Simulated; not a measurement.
# LiIrF5, a composed functional: a self-consistent calculation at fixed positions

Program: an electronic-structure code (development build), plane waves with its own PAW datasets. The cell is a crystal's, with a point defect. It was generated, and needn't be a real material.

## Input

Lengths are in Å, energies in eV and positions fractional. Keys for the starting density, mixing and convergence are left out.

```yaml
crystal:
  lattice:
    - [2.557754, 4.440143, -0.08488]
    - [-2.508544, 4.411731, -0.018087]
    - [-2.584886, 1.407757, 4.67422]
  atoms:
    - { symbol: Li, position: [0.562929, 0.006707, 0.511348] }
    - { symbol: Ir, position: [0.063323, 0.968294, 0.010076] }
    - { symbol: F, position: [0.244433, 0.081351, 0.714354] }
    - { symbol: F, position: [0.675404, 0.409363, 0.762952] }
    - { symbol: F, position: [0.861697, 0.901357, 0.757963] }
    - { symbol: F, position: [0.757632, 0.844771, 0.246695] }
    - { symbol: F, position: [0.072393, 0.130647, 0.245541] }
kpoints:
  mp_grid: { grid: [4, 5, 4], shift: [0.0, 0.0, 0.5] }
magnetization:
  spin_polarized: false
scf:
  occupations: { method: gaussian, width: 0.1165 }
  lower_state_search: "off"
hamiltonian:
  pseudopotentials: { kind: paw }
  xc: { exchange: { slater: 0.16, pbe: 0.84 }, correlation: pbe }
total_charge: 1
basis:
  ecutwfc: 420
```

## Result

- Free energy: -16101.9550 eV per cell, -2300.2793 eV per atom (its zero depends on the PAW datasets)
- Energy extrapolated to zero smearing: -16101.9143 eV per cell
- Valence electrons: 54
- k-points at the start of the run: 40
- Spin: not polarised

Electrons near each atom are the smooth valence density's integral over a sphere (radii in Å: Li 1.40, Ir 1.40, F 0.96). The spheres may overlap, only waves up to 11 Å⁻¹ are summed, and the values aren't ionic charges.

| Atom | Electrons |
|---|---|
| Li 1 | 3.50 |
| Ir 2 | 16.10 |
| F 3 | 6.62 |
| F 4 | 6.63 |
| F 5 | 6.66 |
| F 6 | 6.54 |
| F 7 | 6.63 |

Long-wave Fourier components of the smooth valence density, as its integral over the cell times exp(-iG·r), in electrons:

| h k l | d, Å | Re | Im |
|---|---|---|---|
| 0 0 1 | 4.656 | 10.4 | 5.60 |
| 1 1 0 | 4.246 | 9.76 | -6.07 |
| 0 1 1 | 4.189 | 12.1 | -0.21 |
| 1 0 0 | 4.170 | 16.6 | 3.83 |
| 1 0 -1 | 3.791 | 13.3 | 1.94 |
| 1 1 1 | 3.700 | 13.7 | 3.26 |
| 0 1 0 | 3.690 | 25.4 | 0.14 |
| 1 1 -1 | 2.772 | 11.2 | -6.11 |
| 0 1 2 | 2.744 | -0.86 | -0.75 |
| 1 0 1 | 2.695 | 8.76 | -6.59 |
| 2 1 0 | 2.561 | -3.53 | -4.03 |
| 1 2 1 | 2.537 | 2.55 | -5.07 |
| 1 -1 -1 | 2.532 | -3.37 | -1.92 |
| 1 0 -2 | 2.398 | 3.17 | -7.30 |

This state isn't known to be the ground state.
